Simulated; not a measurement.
# Cl4H2Ag2, a composed functional: a self-consistent calculation at fixed positions

Program: an electronic-structure code (development build), plane waves with its own PAW datasets. The cell is a known structure type with other elements put in, then strained and with its atoms displaced. It was generated, and needn't be a real material.

## Input

Lengths are in Å, energies in eV and positions fractional. Keys for the starting density, mixing and convergence are left out.

```yaml
crystal:
  lattice:
    - [-3.484425, 3.631752, 3.292161]
    - [3.371212, -3.51975, 3.046953]
    - [3.436436, 3.47176, -3.170217]
  atoms:
    - { symbol: Cl, position: [0.677161, 0.182865, 0.849924] }
    - { symbol: Cl, position: [0.15459, 0.315499, 0.492527] }
    - { symbol: Cl, position: [0.332894, 0.809372, 0.169355] }
    - { symbol: Cl, position: [0.835957, 0.699466, 0.531803] }
    - { symbol: H, position: [0.242065, 0.22516, 0.005126] }
    - { symbol: H, position: [0.717553, 0.757845, 0.989909] }
    - { symbol: Ag, position: [0.23028, 0.739385, 0.467193] }
    - { symbol: Ag, position: [0.726273, 0.256167, 0.495969] }
kpoints:
  mp_grid: { grid: [2, 2, 2], shift: [0, 0, 0] }
magnetization:
  spin_polarized: false
scf:
  occupations: { method: methfessel_paxton, width: 0.0247 }
hamiltonian:
  pseudopotentials: { kind: paw }
  xc:
    exchange: pbe
    correlation: pbe
    exx: [{ coeff: 0.165, omega: 0.954 }, { coeff: 0.099 }]
basis:
  ecutwfc: 420
```

## Result

The hybrid ran on the mesh above. Its free energy and density were then corrected to a 4×4×4 mesh, by adding the change that a PBE run showed between the two meshes.

- Free energy: -19530.2059 eV per cell, -2441.2757 eV per atom (its zero depends on the PAW datasets)
- Valence electrons: 68
- k-points at the start of the run: 8
- Spin: not polarised

Electrons near each atom are the smooth valence density's integral over a sphere (radii in Å: Cl 1.28, H 0.66, Ag 1.40). The spheres may overlap, only waves up to 11 Å⁻¹ are summed, and the values aren't ionic charges.

| Atom | Electrons |
|---|---|
| Cl 1 | 6.24 |
| Cl 2 | 6.23 |
| Cl 3 | 6.46 |
| Cl 4 | 6.26 |
| H 5 | 0.35 |
| H 6 | 0.34 |
| Ag 7 | 18.43 |
| Ag 8 | 18.37 |

Long-wave Fourier components of the smooth valence density, as its integral over the cell times exp(-iG·r), in electrons:

| h k l | d, Å | Re | Im |
|---|---|---|---|
| 1 -1 0 | 4.944 | -34.6 | -2.69 |
| 0 0 1 | 4.881 | -35.0 | -3.16 |
| 1 0 0 | 4.809 | 0.25 | 0.27 |
| 1 0 -1 | 4.720 | 3.87 | -0.24 |
| 0 1 -1 | 4.647 | -1.99 | -0.24 |
| 0 1 0 | 4.556 | -1.18 | 0.21 |
| 1 -1 1 | 3.550 | 20.2 | 7.14 |
| 1 -1 -1 | 3.402 | 17.5 | -0.65 |
| 1 1 -1 | 3.167 | -12.2 | -0.23 |
| 2 -1 0 | 2.885 | 11.7 | 0.81 |
| 2 -1 -1 | 2.825 | -13.0 | -1.68 |
| 1 0 1 | 2.822 | -12.3 | 0.27 |
| 0 1 -2 | 2.791 | -6.58 | -1.96 |
| 1 -2 1 | 2.778 | 9.73 | -0.40 |

This state isn't known to be the ground state.
